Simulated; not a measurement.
# Eu2K2S4, a composed functional: a self-consistent calculation at fixed positions

Program: an electronic-structure code (development build), plane waves with its own PAW datasets. The cell is strained, with displaced atoms. It was generated, and needn't be a real material.

## Input

Lengths are in Å, energies in eV and positions fractional. Keys for the starting density, mixing and convergence are left out.

```yaml
crystal:
  lattice:
    - [6.075363, 3.490441, -0.143157]
    - [-2.042241, 3.520093, -0.003877]
    - [-2.157285, 1.098998, 7.218407]
  atoms:
    - { symbol: Eu, position: [0.24891, 0.306707, 0.521748] }
    - { symbol: Eu, position: [0.802004, 0.727515, 0.48927] }
    - { symbol: K, position: [0.023434, 0.950189, 0.024166] }
    - { symbol: K, position: [0.462209, 0.540703, 0.007578] }
    - { symbol: S, position: [0.157965, 0.658529, 0.708074] }
    - { symbol: S, position: [0.635911, 0.209831, 0.704676] }
    - { symbol: S, position: [0.373947, 0.986997, 0.269863] }
    - { symbol: S, position: [0.83541, 0.482193, 0.230873] }
kpoints:
  mp_grid: { grid: [3, 5, 3], shift: [0.0, 0.0, 0.0] }
magnetization:
  spin_polarized: false
scf:
  occupations: { method: fermi_dirac, width: 0.041 }
  lower_state_search: "off"
hamiltonian:
  pseudopotentials: { kind: paw }
  xc:
    exchange: { pbe: { weight: 1.0, kappa: 0.736, mu: 0.1823 } }
    correlation: { pbe: { weight: 1.0, beta: 0.058 } }
total_charge: -1
basis:
  ecutwfc: 420
```

## Result

- Free energy: -24082.2304 eV per cell, -3010.2788 eV per atom (its zero depends on the PAW datasets)
- Energy extrapolated to zero smearing: -24082.0272 eV per cell
- Valence electrons: 77
- k-points at the start of the run: 23
- Spin: not polarised

Electrons near each atom are the smooth valence density's integral over a sphere (radii in Å: Eu 1.40, K 1.40, S 1.32). The spheres may overlap, only waves up to 11 Å⁻¹ are summed, and the values aren't ionic charges.

| Atom | Electrons |
|---|---|
| Eu 1 | 14.91 |
| Eu 2 | 14.89 |
| K 3 | 7.97 |
| K 4 | 7.99 |
| S 5 | 5.57 |
| S 6 | 5.35 |
| S 7 | 5.36 |
| S 8 | 5.46 |

Long-wave Fourier components of the smooth valence density, as its integral over the cell times exp(-iG·r), in electrons:

| h k l | d, Å | Re | Im |
|---|---|---|---|
| 0 0 1 | 7.192 | -17.1 | -0.92 |
| 1 0 0 | 6.868 | 3.34 | -3.38 |
| 1 0 -1 | 5.550 | -7.18 | -0.51 |
| 1 0 1 | 4.536 | -0.04 | -1.64 |
| 0 1 0 | 3.918 | -7.02 | 3.49 |
| 0 1 1 | 3.914 | 7.95 | 0.66 |
| 0 0 2 | 3.596 | 20.2 | -7.50 |
| 1 -1 -1 | 3.489 | -3.16 | 3.56 |
| 1 0 -2 | 3.484 | 7.85 | -1.16 |
| 1 1 0 | 3.479 | -9.82 | 6.72 |
| 2 0 0 | 3.434 | -12.3 | 7.28 |
| 2 0 -1 | 3.371 | 17.1 | -1.70 |
| 1 -1 0 | 3.332 | 18.7 | -6.98 |
| 1 1 1 | 3.318 | 19.4 | -1.67 |

This state isn't known to be the ground state.
